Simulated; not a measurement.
# RbClO4, a composed functional: a self-consistent calculation at fixed positions

Program: an electronic-structure code (development build), plane waves with its own PAW datasets. The cell is a known structure type with other elements put in, then strained and with its atoms displaced. It was generated, and needn't be a real material.

## Input

Lengths are in Å, energies in eV and positions fractional. Keys for the starting density, mixing and convergence are left out.

```yaml
crystal:
  lattice:
    - [-6.4e-05, 3.966316, 3.965899]
    - [3.971369, -0.003475, 3.96931]
    - [3.967701, 3.966059, 0.000193]
  atoms:
    - { symbol: Rb, position: [0.487487, 0.513014, 0.485727] }
    - { symbol: Cl, position: [0.006842, 0.000562, 0.000676] }
    - { symbol: O, position: [0.128077, 0.113397, 0.151549] }
    - { symbol: O, position: [0.626947, 0.145069, 0.097722] }
    - { symbol: O, position: [0.126517, 0.097456, 0.624051] }
    - { symbol: O, position: [0.137552, 0.584289, 0.145124] }
kpoints:
  mp_grid: { grid: [4, 4, 4], shift: [0.0, 0.5, 0.0] }
magnetization:
  spin_polarized: false
scf:
  occupations: { method: cold, width: 0.0354 }
  lower_state_search: "off"
hamiltonian:
  pseudopotentials: { kind: paw }
  xc: { exchange: { pbe: 0.19, rpw86: 0.81 }, correlation: lda }
basis:
  ecutwfc: 420
```

## Result

- Free energy: -6758.4340 eV per cell, -1126.4057 eV per atom (its zero depends on the PAW datasets)
- Energy extrapolated to zero smearing: -6758.4340 eV per cell
- Valence electrons: 40
- k-points at the start of the run: 32
- Spin: not polarised

Electrons near each atom are the smooth valence density's integral over a sphere (radii in Å: Rb 1.40, Cl 1.28, O 0.95). The spheres may overlap, only waves up to 11 Å⁻¹ are summed, and the values aren't ionic charges.

| Atom | Electrons |
|---|---|
| Rb 1 | 7.43 |
| Cl 2 | 6.77 |
| O 3 | 5.43 |
| O 4 | 5.45 |
| O 5 | 5.46 |
| O 6 | 5.35 |

Long-wave Fourier components of the smooth valence density, as its integral over the cell times exp(-iG·r), in electrons:

| h k l | d, Å | Re | Im |
|---|---|---|---|
| 0 1 0 | 4.586 | 5.55 | -7.49 |
| 1 0 0 | 4.581 | 5.69 | -8.50 |
| 1 1 1 | 4.581 | 4.69 | 8.07 |
| 0 0 1 | 4.581 | 5.46 | -8.40 |
| 0 1 1 | 3.970 | 8.04 | -0.04 |
| 1 0 1 | 3.968 | 7.00 | 0.85 |
| 1 1 0 | 3.967 | 10.7 | -0.20 |
| 1 -1 0 | 2.808 | 6.44 | 0.26 |
| 1 2 1 | 2.808 | 6.31 | -0.24 |
| 0 1 -1 | 2.807 | 6.39 | -3.16 |
| 1 1 2 | 2.805 | 6.34 | 1.45 |
| 1 0 -1 | 2.805 | 6.42 | 1.49 |
| 2 1 1 | 2.804 | 6.27 | 1.35 |
| 0 2 1 | 2.395 | -6.10 | -4.91 |

This state isn't known to be the ground state.
